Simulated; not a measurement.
# S2O4Yb4, PBE: a self-consistent calculation at fixed positions

Program: an electronic-structure code (development build), plane waves with its own PAW datasets. The cell is disordered. It was generated, and needn't be a real material.

## Input

Lengths are in Å, energies in eV and positions fractional. Keys for the starting density, mixing and convergence are left out.

```yaml
crystal:
  lattice:
    - [6.229273, -0.6795, 0.053398]
    - [0.125839, 4.722904, 0.300982]
    - [0.526634, -1.211877, 5.265237]
  atoms:
    - { symbol: S, position: [0.831116, 0.782968, 0.201198] }
    - { symbol: S, position: [0.474303, 0.017961, 0.443461] }
    - { symbol: O, position: [0.549626, 0.629473, 0.329339] }
    - { symbol: O, position: [0.181552, 0.667009, 0.149613] }
    - { symbol: O, position: [0.015362, 0.064508, 0.536689] }
    - { symbol: O, position: [0.213364, 0.005628, 0.299046] }
    - { symbol: Yb, position: [0.186989, 0.632263, 0.584647] }
    - { symbol: Yb, position: [0.501582, 0.907592, 0.962065] }
    - { symbol: Yb, position: [0.726738, 0.383197, 0.673126] }
    - { symbol: Yb, position: [0.062842, 0.188136, 0.977252] }
kpoints:
  mp_grid: { grid: [3, 4, 4], shift: [0.0, 0.5, 0.5] }
magnetization:
  spin_polarized: false
scf:
  occupations: { method: fermi_dirac }
  lower_state_search: "off"
hamiltonian:
  pseudopotentials: { kind: paw }
  xc: pbe
basis:
  ecutwfc: 420
```

## Result

- Free energy: -59247.1545 eV per cell, -5924.7154 eV per atom (its zero depends on the PAW datasets)
- Energy extrapolated to zero smearing: -59247.0004 eV per cell
- Valence electrons: 132
- k-points at the start of the run: 24
- Spin: not polarised

Electrons near each atom are the smooth valence density's integral over a sphere (radii in Å: S 1.32, O 0.95, Yb 1.40). The spheres may overlap, only waves up to 11 Å⁻¹ are summed, and the values aren't ionic charges.

| Atom | Electrons |
|---|---|
| S 1 | 5.39 |
| S 2 | 5.77 |
| O 3 | 5.60 |
| O 4 | 5.59 |
| O 5 | 5.58 |
| O 6 | 5.65 |
| Yb 7 | 22.20 |
| Yb 8 | 22.30 |
| Yb 9 | 22.23 |
| Yb 10 | 22.21 |

Long-wave Fourier components of the smooth valence density, as the integral over the cell of the density times exp(-iG·r), in electrons:

| h k l | d, Å | Re | Im |
|---|---|---|---|
| 1 0 0 | 6.202 | 4.86 | -12.4 |
| 0 0 1 | 5.322 | 3.96 | 17.8 |
| 0 1 0 | 4.665 | 4.95 | 3.63 |
| 1 0 1 | 4.297 | -14.6 | 0.85 |
| 1 -1 0 | 3.845 | -24.7 | 12.0 |
| 1 0 -1 | 3.822 | 6.78 | -2.10 |
| 0 1 -1 | 3.802 | 16.0 | 5.46 |
| 1 1 0 | 3.622 | 10.5 | -28.2 |
| 1 -1 1 | 3.456 | 13.7 | 2.75 |
| 0 1 1 | 3.274 | 41.4 | -21.4 |
| 2 0 0 | 3.101 | 3.10 | -34.5 |
| 1 1 -1 | 3.063 | -31.2 | -36.0 |
| 1 1 1 | 2.930 | -23.2 | -14.3 |
| 1 -1 -1 | 2.861 | 7.27 | 39.4 |

This state isn't known to be the ground state.
